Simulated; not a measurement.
# Cs2S6Y2Zn2, a composed functional: a self-consistent calculation at fixed positions

Program: an electronic-structure code (development build), plane waves with its own PAW datasets. The cell is a known structure type with other elements put in, then strained and with its atoms displaced. It was generated, and needn't be a real material.

## Input

Lengths are in Å, energies in eV and positions fractional. Keys for the starting density, mixing and convergence are left out.

```yaml
crystal:
  lattice:
    - [4.113596, 0.000149, 0.019064]
    - [2.056514, -7.785587, -0.015285]
    - [-0.050312, -0.034298, -10.745566]
  atoms:
    - { symbol: Cs, position: [0.738391, 0.516491, 0.745425] }
    - { symbol: Cs, position: [0.264356, 0.478216, 0.25039] }
    - { symbol: S, position: [0.372612, 0.238692, 0.943894] }
    - { symbol: S, position: [0.620325, 0.767571, 0.443808] }
    - { symbol: S, position: [0.605254, 0.761926, 0.060024] }
    - { symbol: S, position: [0.395938, 0.230819, 0.556578] }
    - { symbol: "Y", position: [0.00389, 0.996336, 0.000649] }
    - { symbol: "Y", position: [0.982298, 0.993585, 0.492596] }
    - { symbol: S, position: [0.065095, 0.895564, 0.744719] }
    - { symbol: S, position: [0.936553, 0.104015, 0.245534] }
    - { symbol: Zn, position: [0.467055, 0.084219, 0.751534] }
    - { symbol: Zn, position: [0.536977, 0.927514, 0.249012] }
kpoints:
  mp_grid: { grid: [5, 3, 2], shift: [0.5, 0.5, 0.5] }
magnetization:
  spin_polarized: false
scf:
  occupations: { method: methfessel_paxton, width: 0.0377 }
  lower_state_search: "off"
hamiltonian:
  pseudopotentials: { kind: paw }
  xc: { exchange: r2scan, correlation: pbe }
basis:
  ecutwfc: 500
```

## Result

- Free energy: -31196.5511 eV per cell, -2599.7126 eV per atom (its zero depends on the PAW datasets)
- Energy extrapolated to zero smearing: -31196.5511 eV per cell
- Valence electrons: 100
- k-points at the start of the run: 15
- Spin: not polarised

Electrons near each atom are the smooth valence density's integral over a sphere (radii in Å: Cs 1.40, S 1.32, Y 1.40, Zn 1.40). The spheres may overlap, only waves up to 11 Å⁻¹ are summed, and the values aren't ionic charges.

| Atom | Electrons |
|---|---|
| Cs 1 | 6.69 |
| Cs 2 | 6.69 |
| S 3 | 5.35 |
| S 4 | 5.39 |
| S 5 | 5.37 |
| S 6 | 5.37 |
| Y 7 | 8.67 |
| Y 8 | 8.72 |
| S 9 | 5.38 |
| S 10 | 5.43 |
| Zn 11 | 11.21 |
| Zn 12 | 11.24 |

Long-wave Fourier components of the smooth valence density, as its integral over the cell times exp(-iG·r), in electrons:

| h k l | d, Å | Re | Im |
|---|---|---|---|
| 0 0 1 | 10.745 | -0.14 | -0.60 |
| 0 1 0 | 7.785 | 34.5 | -0.37 |
| 0 1 1 | 6.324 | 9.58 | -1.25 |
| 0 1 -1 | 6.285 | -9.72 | 0.41 |
| 0 0 2 | 5.372 | -11.7 | -0.35 |
| 0 1 2 | 4.435 | 2.30 | 1.56 |
| 0 1 -2 | 4.409 | 1.57 | 0.62 |
| 1 0 0 | 3.977 | -10.6 | 0.70 |
| 1 1 0 | 3.977 | -9.12 | 1.79 |
| 0 2 0 | 3.893 | 19.3 | 0.35 |
| 1 0 -1 | 3.743 | -1.75 | -1.35 |
| 1 1 -1 | 3.739 | 1.76 | -1.49 |
| 1 1 1 | 3.721 | -1.71 | -1.45 |
| 1 0 1 | 3.717 | 1.83 | -1.77 |

This state isn't known to be the ground state.
